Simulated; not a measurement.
# NiMn, r2SCAN: a self-consistent calculation at fixed positions

Program: an electronic-structure code (development build), plane waves with its own PAW datasets. The system is an isolated atom, molecule or cluster in a periodic box.

## Input

Lengths are in Å, energies in eV and positions fractional. Keys for the starting density, mixing and convergence are left out.

```yaml
crystal:
  lattice:
    - [12.914217, 0.0, 0.0]
    - [0.0, 10.330982, 0.0]
    - [0.0, 0.0, 13.61364]
  atoms:
    - { symbol: Ni, position: [0.388967954, 0.50200635, 0.36987256], spin: 2.0 }
    - { symbol: Mn, position: [0.611032046, 0.49799365, 0.63012744], spin: 5.0 }
kpoints:
  mp_grid: { grid: [1, 1, 1], shift: [0.0, 0.0, 0.0] }
magnetization:
  spin_polarized: true
scf:
  occupations: { method: fermi_dirac }
hamiltonian:
  pseudopotentials: { kind: paw }
  xc: r2scan
basis:
  ecutwfc: 500
```

## Result

- Free energy: -9741.5114 eV per cell, -4870.7557 eV per atom (its zero depends on the PAW datasets)
- Energy extrapolated to zero smearing: -9741.4537 eV per cell
- Valence electrons: 33
- k-points at the start of the run: 1
- Spin: collinear
- Total spin moment of the cell: about 7.0 μB

Electrons near each atom are the smooth valence density's integral over a sphere (radii in Å: Ni 1.38, Mn 1.40). The spheres may overlap, only waves up to 11 Å⁻¹ are summed, and the values aren't ionic charges. The spin moments are the program's own, from other spheres that don't overlap.

| Atom | Electrons | Spin moment, μB |
|---|---|---|
| Ni 1 | 16.69 | 1.86 |
| Mn 2 | 13.49 | 5.19 |

Long-wave Fourier components of the smooth valence density, as its integral over the cell times exp(-iG·r), in electrons:

| h k l | d, Å | Re | Im |
|---|---|---|---|
| 0 0 1 | 13.614 | -22.1 | -2.37 |
| 1 0 0 | 12.914 | -24.7 | -2.08 |
| 0 1 0 | 10.331 | -31.8 | 0.04 |
| 1 0 1 | 9.369 | 1.78 | 3.28 |
| 1 0 -1 | 9.369 | 31.3 | -0.39 |
| 0 1 1 | 8.230 | 21.6 | 2.36 |
| 0 1 -1 | 8.230 | 21.0 | -2.41 |
| 1 1 0 | 8.067 | 24.1 | 2.06 |
| 1 -1 0 | 8.067 | 23.6 | 2.14 |
| 1 1 1 | 6.940 | -2.10 | -3.29 |
| 1 1 -1 | 6.940 | -30.2 | 0.43 |
| 1 -1 1 | 6.940 | -1.34 | -3.30 |
| 1 -1 -1 | 6.940 | -30.3 | 0.35 |
| 0 0 2 | 6.807 | -1.93 | 3.28 |

A later search on this cell and these settings reached a state 15 meV per atom lower, so the state above isn't the ground state.
